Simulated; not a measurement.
# IrCs2Br6, PBE: a self-consistent calculation at fixed positions

Program: an electronic-structure code (development build), plane waves with its own PAW datasets. The cell is a known structure type with other elements put in, at an estimated volume. It was generated, and needn't be a real material.

## Input

Lengths are in Å, energies in eV and positions fractional. Keys for the starting density, mixing and convergence are left out.

```yaml
crystal:
  lattice:
    - [0.0, 5.64658232, 5.64658232]
    - [5.64658232, 0.0, 5.64658232]
    - [5.64658232, 5.64658232, 0.0]
  atoms:
    - { symbol: Ir, position: [0.0, 0.0, 0.0], spin: 5.0 }
    - { symbol: Cs, position: [0.25, 0.25, 0.25] }
    - { symbol: Cs, position: [0.75, 0.75, 0.75] }
    - { symbol: Br, position: [0.775690454, 0.224309546, 0.224309546] }
    - { symbol: Br, position: [0.224309546, 0.775690454, 0.775690454] }
    - { symbol: Br, position: [0.224309546, 0.775690454, 0.224309546] }
    - { symbol: Br, position: [0.775690454, 0.224309546, 0.775690454] }
    - { symbol: Br, position: [0.224309546, 0.224309546, 0.775690454] }
    - { symbol: Br, position: [0.775690454, 0.775690454, 0.224309546] }
kpoints:
  mp_grid: { grid: [3, 3, 3], shift: [0.0, 0.0, 0.0] }
magnetization:
  spin_polarized: true
scf:
  occupations: { method: fermi_dirac, width: 0.0941 }
hamiltonian:
  pseudopotentials: { kind: paw }
  xc: pbe
basis:
  ecutwfc: 420
```

## Result

- Free energy: -39984.9953 eV per cell, -4442.7773 eV per atom (its zero depends on the PAW datasets)
- Energy extrapolated to zero smearing: -39984.8971 eV per cell
- Valence electrons: 77
- k-points at the start of the run: 4
- Spin: collinear
- Total spin moment of the cell: about 0.8 μB

Electrons near each atom are the smooth valence density's integral over a sphere (radii in Å: Ir 1.40, Cs 1.40, Br 1.40). The spheres may overlap, only waves up to 11 Å⁻¹ are summed, and the values aren't ionic charges. The spin moments are the program's own, from other spheres that don't overlap.

| Atom | Electrons | Spin moment, μB |
|---|---|---|
| Ir 1 | 15.76 | 0.44 |
| Cs 2 | 6.67 | 0.00 |
| Cs 3 | 6.67 | 0.00 |
| Br 4 | 6.06 | 0.03 |
| Br 5 | 6.06 | 0.03 |
| Br 6 | 6.06 | 0.03 |
| Br 7 | 6.06 | 0.03 |
| Br 8 | 6.06 | 0.03 |
| Br 9 | 6.06 | 0.03 |

Long-wave Fourier components of the smooth valence density, as its integral over the cell times exp(-iG·r), in electrons:

| h k l | d, Å | Re | Im |
|---|---|---|---|
| 0 0 1 | 6.520 | 20.6 | 0.00 |
| 0 1 0 | 6.520 | 20.6 | 0.00 |
| 1 0 0 | 6.520 | 20.6 | 0.00 |
| 1 1 1 | 6.520 | 20.6 | 0.00 |
| 0 1 1 | 5.647 | 13.2 | 0.00 |
| 1 0 1 | 5.647 | 13.2 | 0.00 |
| 1 1 0 | 5.647 | 13.2 | 0.00 |
| 0 1 -1 | 3.993 | 13.7 | 0.00 |
| 1 0 -1 | 3.993 | 13.7 | 0.00 |
| 1 1 2 | 3.993 | 13.7 | 0.00 |
| 1 2 1 | 3.993 | 13.7 | 0.00 |
| 1 -1 0 | 3.993 | 13.7 | 0.00 |
| 2 1 1 | 3.993 | 13.7 | 0.00 |
| 0 1 2 | 3.405 | 9.91 | 0.00 |

This state isn't known to be the ground state.
